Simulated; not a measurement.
# Pb2Ni4Pr4, r2SCAN +U: a self-consistent calculation at fixed positions

Program: an electronic-structure code (development build), plane waves with its own PAW datasets. The cell is a known structure type with other elements put in, at an estimated volume. It was generated, and needn't be a real material.

## Input

Lengths are in Å, energies in eV and positions fractional. Keys for the starting density, mixing and convergence are left out.

```yaml
crystal:
  lattice:
    - [7.73300054, 0.0, 0.0]
    - [0.0, 7.73300054, 0.0]
    - [0.0, 0.0, 3.76583112]
  atoms:
    - { symbol: Pb, position: [0.0, 0.0, 0.0] }
    - { symbol: Pb, position: [0.5, 0.5, 0.0] }
    - { symbol: Ni, position: [0.377, 0.877, 0.0], spin: 2.0 }
    - { symbol: Ni, position: [0.123, 0.377, 0.0], spin: -2.0 }
    - { symbol: Ni, position: [0.623, 0.123, 0.0], spin: 2.0 }
    - { symbol: Ni, position: [0.877, 0.623, 0.0], spin: -2.0 }
    - { symbol: Pr, position: [0.1763, 0.6763, 0.5], spin: 2.0 }
    - { symbol: Pr, position: [0.3237, 0.1763, 0.5], spin: -2.0 }
    - { symbol: Pr, position: [0.8237, 0.3237, 0.5], spin: 2.0 }
    - { symbol: Pr, position: [0.6763, 0.8237, 0.5], spin: -2.0 }
kpoints:
  mp_grid: { grid: [3, 3, 5], shift: [0.5, 0.5, 0.0] }
magnetization:
  spin_polarized: true
scf:
  occupations: { method: gaussian, width: 0.0197 }
hamiltonian:
  pseudopotentials: { kind: paw }
  xc: r2scan
  hubbard:
    projectors: all-electron-ortho-atomic
    sites:
      - { species: Ni, l: d, u_eff: 6.87 }
      - { species: Pr, l: f, u_eff: 4.63 }
basis:
  ecutwfc: 500
```

## Result

- Free energy: -75011.1089 eV per cell, -7501.1109 eV per atom (its zero depends on the PAW datasets)
- Energy extrapolated to zero smearing: -75011.1080 eV per cell
- Valence electrons: 152
- k-points at the start of the run: 12
- Spin: collinear
- Total spin moment of the cell: about 0.0 μB

Electrons near each atom are the smooth valence density's integral over a sphere (radii in Å: Pb 1.40, Ni 1.38, Pr 1.40). The spheres may overlap, only waves up to 11 Å⁻¹ are summed, and the values aren't ionic charges. The spin moments are the program's own, from other spheres that don't overlap.

| Atom | Electrons | Spin moment, μB |
|---|---|---|
| Pb 1 | 12.21 | 0.00 |
| Pb 2 | 12.21 | 0.00 |
| Ni 3 | 17.48 | 0.94 |
| Ni 4 | 17.48 | -0.94 |
| Ni 5 | 17.48 | 0.94 |
| Ni 6 | 17.48 | -0.94 |
| Pr 7 | 10.41 | 2.08 |
| Pr 8 | 10.41 | -2.08 |
| Pr 9 | 10.41 | 2.08 |
| Pr 10 | 10.41 | -2.08 |

Long-wave Fourier components of the smooth valence density, as the integral over the cell of the density times exp(-iG·r), in electrons:

| h k l | d, Å | Re | Im |
|---|---|---|---|
| 1 1 0 | 5.468 | -18.7 | 0.00 |
| 1 -1 0 | 5.468 | -18.7 | 0.00 |
| 0 2 0 | 3.866 | 2.46 | 0.00 |
| 2 0 0 | 3.866 | 2.46 | 0.00 |
| 0 0 1 | 3.766 | 49.2 | 0.00 |
| 1 2 0 | 3.458 | 21.5 | 0.00 |
| 1 -2 0 | 3.458 | -21.5 | 0.00 |
| 2 1 0 | 3.458 | -21.5 | 0.00 |
| 2 -1 0 | 3.458 | 21.5 | 0.00 |
| 1 1 1 | 3.102 | -8.27 | 0.00 |
| 1 1 -1 | 3.102 | -8.27 | 0.00 |
| 1 -1 1 | 3.102 | -8.27 | 0.00 |
| 1 -1 -1 | 3.102 | -8.27 | 0.00 |
| 2 2 0 | 2.734 | 20.7 | 0.00 |

This state isn't known to be the ground state. An open f shell has many self-consistent states, and a run often ends in a higher one.
